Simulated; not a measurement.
# B4Ir4Sr2, PBEsol with spin-orbit coupling: a self-consistent calculation at fixed positions

Program: an electronic-structure code (development build), plane waves with its own PAW datasets. The cell is a known structure type with other elements put in, at an estimated volume. It was generated, and needn't be a real material.

## Input

Lengths are in Å, energies in eV and positions fractional. Keys for the starting density, mixing and convergence are left out.

```yaml
crystal:
  lattice:
    - [0.0, 4.728231, 3.001816]
    - [0.0, -4.728231, 3.001816]
    - [5.479068, 0.0, -3.001816]
  atoms:
    - { symbol: B, position: [0.3202, 0.6798, 0.0] }
    - { symbol: B, position: [0.6798, 0.3202, 0.0] }
    - { symbol: B, position: [0.4298, 0.5702, 0.5] }
    - { symbol: B, position: [0.0702, 0.9298, 0.5] }
    - { symbol: Ir, position: [0.371, 0.371, 0.742] }
    - { symbol: Ir, position: [0.629, 0.629, 0.258] }
    - { symbol: Ir, position: [0.379, 0.879, 0.758] }
    - { symbol: Ir, position: [0.121, 0.621, 0.242] }
    - { symbol: Sr, position: [0.0, 0.0, 0.0] }
    - { symbol: Sr, position: [0.75, 0.25, 0.5] }
kpoints:
  mp_grid: { grid: [4, 4, 4], shift: [0.0, 0.0, 0.5] }
magnetization:
  noncollinear: true
  spin_orbit: true
scf:
  occupations: { method: fermi_dirac, width: 0.0819 }
hamiltonian:
  pseudopotentials: { kind: paw_fr }
  xc: pbesol
basis:
  ecutwfc: 420
```

## Result

- Free energy: -54923.2270 eV per cell, -5492.3227 eV per atom (its zero depends on the PAW datasets)
- Energy extrapolated to zero smearing: -54923.2110 eV per cell
- Valence electrons: 100
- k-points at the start of the run: 15
- Spin: spinor wavefunctions, with every site's spin moment under 0.01 μB

Electrons near each atom are the smooth valence density's integral over a sphere (radii in Å: B 1.15, Ir 1.40, Sr 1.40). The spheres may overlap, only waves up to 11 Å⁻¹ are summed, and the values aren't ionic charges.

| Atom | Electrons |
|---|---|
| B 1 | 3.04 |
| B 2 | 3.04 |
| B 3 | 3.04 |
| B 4 | 3.04 |
| Ir 5 | 16.31 |
| Ir 6 | 16.31 |
| Ir 7 | 16.31 |
| Ir 8 | 16.31 |
| Sr 9 | 8.13 |
| Sr 10 | 8.13 |

Long-wave Fourier components of the smooth valence density, as its integral over the cell times exp(-iG·r), in electrons:

| h k l | d, Å | Re | Im |
|---|---|---|---|
| 0 1 0 | 4.600 | -13.4 | 13.4 |
| 0 1 -1 | 4.600 | -13.4 | -13.4 |
| 1 0 0 | 4.600 | -13.4 | -13.4 |
| 1 0 -1 | 4.600 | -13.4 | 13.4 |
| 1 -1 1 | 3.580 | 4.31 | 0.00 |
| 1 -1 -1 | 3.580 | 4.31 | 0.00 |
| 0 1 1 | 2.963 | 18.4 | 18.4 |
| 0 1 -2 | 2.963 | 18.4 | -18.4 |
| 1 0 1 | 2.963 | 18.4 | -18.4 |
| 1 0 -2 | 2.963 | 18.4 | 18.4 |
| 0 0 2 | 2.740 | -22.8 | 0.00 |
| 1 -2 0 | 2.704 | -6.06 | 6.06 |
| 2 -1 0 | 2.704 | -6.06 | 6.06 |
| 2 -1 -1 | 2.704 | -6.06 | -6.06 |

This state isn't known to be the ground state.
